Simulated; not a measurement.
# LuMn5ZnGe6, PBE: a self-consistent calculation at fixed positions

Program: an electronic-structure code (development build), plane waves with its own PAW datasets. The cell is a crystal's, with a point defect. It was generated, and needn't be a real material.

## Input

Lengths are in Å, energies in eV and positions fractional. Keys for the starting density, mixing and convergence are left out.

```yaml
crystal:
  lattice:
    - [5.176519, -0.045544, -0.025198]
    - [-2.627702, 4.523812, -0.01963]
    - [-0.039335, -0.058095, 8.136575]
  atoms:
    - { symbol: Lu, position: [0.016279, 0.98791, 0.997246] }
    - { symbol: Mn, position: [0.51722, 0.989889, 0.254114] }
    - { symbol: Mn, position: [0.531687, 0.498082, 0.234413] }
    - { symbol: Mn, position: [0.006693, 0.497548, 0.27648] }
    - { symbol: Mn, position: [0.043816, 0.568232, 0.751178] }
    - { symbol: Zn, position: [0.476192, 0.460996, 0.734755] }
    - { symbol: Mn, position: [0.503731, 0.011563, 0.783707] }
    - { symbol: Ge, position: [0.399208, 0.734506, 0.503441] }
    - { symbol: Ge, position: [0.70975, 0.34626, 0.536091] }
    - { symbol: Ge, position: [0.358514, 0.717869, 0.002201] }
    - { symbol: Ge, position: [0.726127, 0.396502, 0.9992] }
    - { symbol: Ge, position: [0.00835, 0.989699, 0.347274] }
    - { symbol: Ge, position: [0.03499, 0.017064, 0.705567] }
kpoints:
  mp_grid: { grid: [4, 4, 3], shift: [0.5, 0.5, 0.0] }
magnetization:
  spin_polarized: false
scf:
  occupations: { method: fermi_dirac, width: 0.0453 }
  lower_state_search: "off"
hamiltonian:
  pseudopotentials: { kind: paw }
  xc: pbe
basis:
  ecutwfc: 420
```

## Result

- Free energy: -63313.7911 eV per cell, -4870.2916 eV per atom (its zero depends on the PAW datasets)
- Energy extrapolated to zero smearing: -63313.7266 eV per cell
- Valence electrons: 196
- k-points at the start of the run: 24
- Spin: not polarised

Electrons near each atom are the smooth valence density's integral over a sphere (radii in Å: Lu 1.40, Mn 1.40, Zn 1.40, Ge 1.40). The spheres may overlap, only waves up to 11 Å⁻¹ are summed, and the values aren't ionic charges.

| Atom | Electrons |
|---|---|
| Lu 1 | 23.20 |
| Mn 2 | 14.79 |
| Mn 3 | 14.69 |
| Mn 4 | 14.74 |
| Mn 5 | 15.08 |
| Zn 6 | 11.86 |
| Mn 7 | 15.13 |
| Ge 8 | 13.13 |
| Ge 9 | 13.19 |
| Ge 10 | 13.41 |
| Ge 11 | 13.35 |
| Ge 12 | 12.91 |
| Ge 13 | 13.29 |

Long-wave Fourier components of the smooth valence density, as its integral over the cell times exp(-iG·r), in electrons:

| h k l | d, Å | Re | Im |
|---|---|---|---|
| 0 0 1 | 8.136 | 13.3 | 2.43 |
| 1 -1 0 | 4.521 | -10.8 | -9.69 |
| 0 1 0 | 4.500 | 3.27 | 9.80 |
| 1 0 0 | 4.453 | -0.42 | 0.26 |
| 0 0 2 | 4.068 | -18.1 | 5.28 |
| 0 1 -1 | 3.962 | 8.06 | -0.28 |
| 1 -1 -1 | 3.954 | 4.70 | -3.46 |
| 1 -1 1 | 3.950 | 15.9 | -7.38 |
| 1 0 -1 | 3.932 | 1.79 | -5.27 |
| 0 1 1 | 3.914 | 12.6 | 7.33 |
| 1 0 1 | 3.881 | 15.8 | 1.12 |
| 0 1 -2 | 3.040 | 12.1 | -6.04 |
| 1 0 -2 | 3.027 | 3.32 | -2.48 |
| 1 -1 -2 | 3.026 | 8.51 | 6.12 |

This state isn't known to be the ground state.
